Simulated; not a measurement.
# Se8Te2Ag6, PBE: a self-consistent calculation at fixed positions

Program: an electronic-structure code (development build), plane waves with its own PAW datasets. The cell is a known structure type with other elements put in, then strained and with its atoms displaced. It was generated, and needn't be a real material.

## Input

Lengths are in Å, energies in eV and positions fractional. Keys for the starting density, mixing and convergence are left out.

```yaml
crystal:
  lattice:
    - [7.788453, -0.163587, 0.278548]
    - [-0.141694, 6.809138, -0.116204]
    - [0.231091, -0.111301, 6.847921]
  atoms:
    - { symbol: Se, position: [0.498058, 0.375651, 0.123546] }
    - { symbol: Se, position: [0.974558, 0.628854, 0.630594] }
    - { symbol: Se, position: [0.279494, 0.139061, 0.642466] }
    - { symbol: Se, position: [0.25297, 0.875689, 0.126969] }
    - { symbol: Se, position: [0.742644, 0.127655, 0.648407] }
    - { symbol: Se, position: [0.742822, 0.860573, 0.126827] }
    - { symbol: Te, position: [0.498265, 0.668764, 0.994988] }
    - { symbol: Te, position: [0.004415, 0.333226, 0.493968] }
    - { symbol: Ag, position: [0.493536, 0.361671, 0.481666] }
    - { symbol: Ag, position: [0.982913, 0.651904, 0.999892] }
    - { symbol: Se, position: [0.514342, 0.637693, 0.667489] }
    - { symbol: Se, position: [0.000191, 0.324157, 0.157005] }
    - { symbol: Ag, position: [0.258846, 0.193463, 0.980764] }
    - { symbol: Ag, position: [0.266496, 0.84011, 0.488351] }
    - { symbol: Ag, position: [0.74596, 0.156985, 0.979418] }
    - { symbol: Ag, position: [0.76507, 0.826658, 0.48426] }
kpoints:
  mp_grid: { grid: [3, 3, 3], shift: [0.5, 0.0, 0.5] }
magnetization:
  spin_polarized: false
scf:
  occupations: { method: fermi_dirac, width: 0.0313 }
  lower_state_search: "off"
hamiltonian:
  pseudopotentials: { kind: paw }
  xc: pbe
basis:
  ecutwfc: 420
```

## Result

- Free energy: -103247.1184 eV per cell, -6452.9449 eV per atom (its zero depends on the PAW datasets)
- Energy extrapolated to zero smearing: -103247.1043 eV per cell
- Valence electrons: 274
- k-points at the start of the run: 14
- Spin: not polarised

Electrons near each atom are the smooth valence density's integral over a sphere (radii in Å: Se 1.40, Te 1.40, Ag 1.40). The spheres may overlap, only waves up to 11 Å⁻¹ are summed, and the values aren't ionic charges.

| Atom | Electrons |
|---|---|
| Se 1 | 15.50 |
| Se 2 | 15.45 |
| Se 3 | 15.43 |
| Se 4 | 15.19 |
| Se 5 | 15.36 |
| Se 6 | 15.40 |
| Te 7 | 14.59 |
| Te 8 | 14.43 |
| Ag 9 | 18.36 |
| Ag 10 | 18.18 |
| Se 11 | 15.55 |
| Se 12 | 15.38 |
| Ag 13 | 18.44 |
| Ag 14 | 18.24 |
| Ag 15 | 18.45 |
| Ag 16 | 18.37 |

Long-wave Fourier components of the smooth valence density, as its integral over the cell times exp(-iG·r), in electrons:

| h k l | d, Å | Re | Im |
|---|---|---|---|
| 1 0 0 | 7.770 | -6.17 | 4.35 |
| 0 0 1 | 6.833 | 3.75 | 2.58 |
| 0 1 0 | 6.802 | 0.77 | -1.64 |
| 1 0 1 | 5.314 | -0.92 | -4.26 |
| 1 -1 0 | 5.223 | 9.23 | -3.57 |
| 1 1 0 | 5.019 | -7.81 | 2.58 |
| 1 0 -1 | 4.965 | 5.42 | 5.57 |
| 0 1 -1 | 4.897 | 0.52 | -8.07 |
| 0 1 1 | 4.747 | 2.77 | -7.38 |
| 1 -1 1 | 4.297 | 1.43 | 2.87 |
| 1 1 1 | 4.087 | -3.86 | -1.52 |
| 1 -1 -1 | 4.016 | -3.76 | 6.07 |
| 1 1 -1 | 4.005 | 1.20 | 5.56 |
| 2 0 0 | 3.885 | -6.75 | 15.3 |

This state isn't known to be the ground state.
